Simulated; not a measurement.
# V2O2Cl2, PBE: a self-consistent calculation at fixed positions

Program: an electronic-structure code (development build), plane waves with its own PAW datasets. The cell is a known structure type with other elements put in, then strained and with its atoms displaced. It was generated, and needn't be a real material.

## Input

Lengths are in Å, energies in eV and positions fractional. Keys for the starting density, mixing and convergence are left out.

```yaml
crystal:
  lattice:
    - [3.676308, -0.068809, -7.7e-05]
    - [-0.061609, 3.342419, 0.108356]
    - [-0.000171, 0.270089, 8.298885]
  atoms:
    - { symbol: V, position: [0.264574, 0.261186, 0.124185] }
    - { symbol: V, position: [0.784242, 0.718221, 0.886488] }
    - { symbol: O, position: [0.250267, 0.778989, 0.961204] }
    - { symbol: O, position: [0.768818, 0.28377, 0.031121] }
    - { symbol: Cl, position: [0.198803, 0.738339, 0.335869] }
    - { symbol: Cl, position: [0.751915, 0.251219, 0.690269] }
kpoints:
  mp_grid: { grid: [5, 5, 2], shift: [0.5, 0.0, 0.0] }
magnetization:
  spin_polarized: false
scf:
  occupations: { method: fermi_dirac }
  lower_state_search: "off"
hamiltonian:
  pseudopotentials: { kind: paw }
  xc: pbe
basis:
  ecutwfc: 420
```

## Result

- Free energy: -9122.8712 eV per cell, -1520.4785 eV per atom (its zero depends on the PAW datasets)
- Energy extrapolated to zero smearing: -9122.7051 eV per cell
- Valence electrons: 52
- k-points at the start of the run: 26
- Spin: not polarised

Electrons near each atom are the smooth valence density's integral over a sphere (radii in Å: V 1.40, O 0.95, Cl 1.28). The spheres may overlap, only waves up to 11 Å⁻¹ are summed, and the values aren't ionic charges.

| Atom | Electrons |
|---|---|
| V 1 | 12.38 |
| V 2 | 13.04 |
| O 3 | 5.74 |
| O 4 | 5.78 |
| Cl 5 | 6.22 |
| Cl 6 | 6.28 |

Long-wave Fourier components of the smooth valence density, as its integral over the cell times exp(-iG·r), in electrons:

| h k l | d, Å | Re | Im |
|---|---|---|---|
| 0 0 1 | 8.286 | 23.2 | 0.14 |
| 0 0 2 | 4.143 | 4.98 | 1.34 |
| 1 0 0 | 3.674 | 3.18 | -0.02 |
| 1 0 1 | 3.361 | -16.1 | 1.42 |
| 1 0 -1 | 3.357 | 17.6 | 0.11 |
| 0 1 0 | 3.335 | -2.84 | -0.14 |
| 0 1 1 | 3.166 | -8.40 | -0.39 |
| 0 1 -1 | 3.027 | 5.01 | -0.19 |
| 0 0 3 | 2.762 | 2.92 | -0.06 |
| 1 0 2 | 2.751 | -6.99 | 3.26 |
| 1 0 -2 | 2.747 | 7.30 | -2.65 |
| 0 1 2 | 2.684 | -23.2 | 1.15 |
| 0 1 -2 | 2.519 | 21.2 | 1.86 |
| 1 -1 0 | 2.517 | 1.00 | -4.82 |

This state isn't known to be the ground state.
